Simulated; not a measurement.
# Pd3Tl3Pr3, PBE: a self-consistent calculation at fixed positions

Program: an electronic-structure code (development build), plane waves with its own PAW datasets. The cell is a known structure type with other elements put in, then strained and with its atoms displaced. It was generated, and needn't be a real material.

## Input

Lengths are in Å, energies in eV and positions fractional. Keys for the starting density, mixing and convergence are left out.

```yaml
crystal:
  lattice:
    - [4.014753, 6.879149, -0.004558]
    - [-3.964076, 6.849891, 0.006656]
    - [-0.005603, 0.000605, 3.953915]
  atoms:
    - { symbol: Pd, position: [0.000772, 0.971372, 0.501217] }
    - { symbol: Tl, position: [0.254482, 0.750063, 0.993208] }
    - { symbol: Tl, position: [0.765032, 0.002929, 0.980052] }
    - { symbol: Tl, position: [0.994945, 0.260709, 0.031927] }
    - { symbol: Pr, position: [0.609942, 0.420983, 0.51959] }
    - { symbol: Pr, position: [0.398958, 0.002194, 0.532423] }
    - { symbol: Pr, position: [0.012061, 0.601755, 0.498429] }
    - { symbol: Pd, position: [0.328422, 0.333883, 0.006349] }
    - { symbol: Pd, position: [0.668526, 0.668284, 0.007137] }
kpoints:
  mp_grid: { grid: [3, 3, 5], shift: [0.0, 0.0, 0.0] }
magnetization:
  spin_polarized: false
scf:
  occupations: { method: fermi_dirac }
  lower_state_search: "off"
hamiltonian:
  pseudopotentials: { kind: paw }
  xc: pbe
basis:
  ecutwfc: 420
```

## Result

- Free energy: -76058.0521 eV per cell, -8450.8947 eV per atom (its zero depends on the PAW datasets)
- Energy extrapolated to zero smearing: -76057.3464 eV per cell
- Valence electrons: 132
- k-points at the start of the run: 23
- Spin: not polarised

Electrons near each atom are the smooth valence density's integral over a sphere (radii in Å: Pd 1.40, Tl 1.40, Pr 1.40). The spheres may overlap, only waves up to 11 Å⁻¹ are summed, and the values aren't ionic charges.

| Atom | Electrons |
|---|---|
| Pd 1 | 17.45 |
| Tl 2 | 11.45 |
| Tl 3 | 11.44 |
| Tl 4 | 11.39 |
| Pr 5 | 10.41 |
| Pr 6 | 10.38 |
| Pr 7 | 10.42 |
| Pd 8 | 17.23 |
| Pd 9 | 17.28 |

Long-wave Fourier components of the smooth valence density, as its integral over the cell times exp(-iG·r), in electrons:

| h k l | d, Å | Re | Im |
|---|---|---|---|
| 1 0 0 | 6.920 | 6.48 | -0.26 |
| 0 1 0 | 6.876 | 3.06 | 4.03 |
| 1 1 0 | 6.864 | 4.94 | 1.15 |
| 1 -1 0 | 3.989 | 22.7 | -0.13 |
| 2 1 0 | 3.982 | 24.5 | 5.65 |
| 1 2 0 | 3.957 | 21.5 | 9.11 |
| 0 0 1 | 3.954 | 17.3 | 1.09 |
| 2 0 0 | 3.460 | 1.04 | 0.85 |
| 0 2 0 | 3.438 | 3.31 | 4.51 |
| 1 0 -1 | 3.437 | -13.1 | 2.90 |
| 2 2 0 | 3.432 | 1.76 | 3.41 |
| 0 1 1 | 3.432 | -14.9 | -0.55 |
| 1 0 1 | 3.430 | -13.6 | -2.40 |
| 1 1 1 | 3.427 | -15.4 | -0.83 |

This state isn't known to be the ground state.
